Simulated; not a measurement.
# CoC2N2S2, r2SCAN: a self-consistent calculation at fixed positions

Program: an electronic-structure code (development build), plane waves with its own PAW datasets. The cell matches entry 4330304 of the Crystallography Open Database, at 1.041 times its volume per atom.

## Input

Lengths are in Å, energies in eV and positions fractional. Keys for the starting density, mixing and convergence are left out.

```yaml
crystal:
  lattice:
    - [5.36984899, 1.88779644, 0.0]
    - [5.36984899, -1.88779644, 0.0]
    - [1.70816123, 0.0, -6.01168275]
  atoms:
    - { symbol: Co, position: [0.0, 0.0, 0.0] }
    - { symbol: C, position: [0.76443, 0.76443, 0.78138] }
    - { symbol: C, position: [0.23557, 0.23557, 0.21862] }
    - { symbol: "N", position: [0.86195, 0.86195, 0.82706] }
    - { symbol: "N", position: [0.13805, 0.13805, 0.17294] }
    - { symbol: S, position: [0.61852, 0.61852, 0.73194] }
    - { symbol: S, position: [0.38148, 0.38148, 0.26806] }
kpoints:
  mp_grid: { grid: [5, 5, 3], shift: [0.0, 0.0, 0.5] }
magnetization:
  spin_polarized: true
scf:
  occupations: { method: fermi_dirac }
hamiltonian:
  pseudopotentials: { kind: paw }
  xc: r2scan
total_charge: -1
basis:
  ecutwfc: 500
```

## Result

- Free energy: -8210.5721 eV per cell, -1172.9389 eV per atom (its zero depends on the PAW datasets)
- Energy extrapolated to zero smearing: -8210.5721 eV per cell
- Valence electrons: 48
- k-points at the start of the run: 24
- Spin: collinear
- Total spin moment of the cell: about 2.0 μB

Electrons near each atom are the smooth valence density's integral over a sphere (radii in Å: Co 1.39, C 1.06, N 1.02, S 1.32). The spheres may overlap, only waves up to 11 Å⁻¹ are summed, and the values aren't ionic charges. The spin moments are the program's own, from other spheres that don't overlap.

| Atom | Electrons | Spin moment, μB |
|---|---|---|
| Co 1 | 16.46 | 1.78 |
| C 2 | 4.89 | -0.01 |
| C 3 | 4.89 | -0.01 |
| N 4 | 5.41 | 0.02 |
| N 5 | 5.41 | 0.02 |
| S 6 | 5.70 | 0.02 |
| S 7 | 5.70 | 0.02 |

Long-wave Fourier components of the smooth valence density, as its integral over the cell times exp(-iG·r), in electrons:

| h k l | d, Å | Re | Im |
|---|---|---|---|
| 0 0 1 | 6.012 | 20.1 | 0.00 |
| 1 1 0 | 5.165 | 8.11 | 0.00 |
| 1 1 1 | 4.586 | 12.7 | 0.00 |
| 0 1 0 | 3.546 | 14.2 | 0.00 |
| 1 0 0 | 3.546 | 14.2 | 0.00 |
| 1 1 -1 | 3.476 | 12.9 | 0.00 |
| 1 0 1 | 3.188 | 2.40 | 0.00 |
| 0 1 1 | 3.188 | 2.40 | 0.00 |
| 0 0 2 | 3.006 | -0.29 | 0.00 |
| 1 1 2 | 2.975 | 9.81 | 0.00 |
| 0 1 -1 | 2.936 | 27.0 | 0.00 |
| 1 0 -1 | 2.936 | 27.0 | 0.00 |
| 2 2 1 | 2.650 | 14.2 | 0.00 |
| 2 2 0 | 2.583 | 5.37 | 0.00 |

This state isn't known to be the ground state.
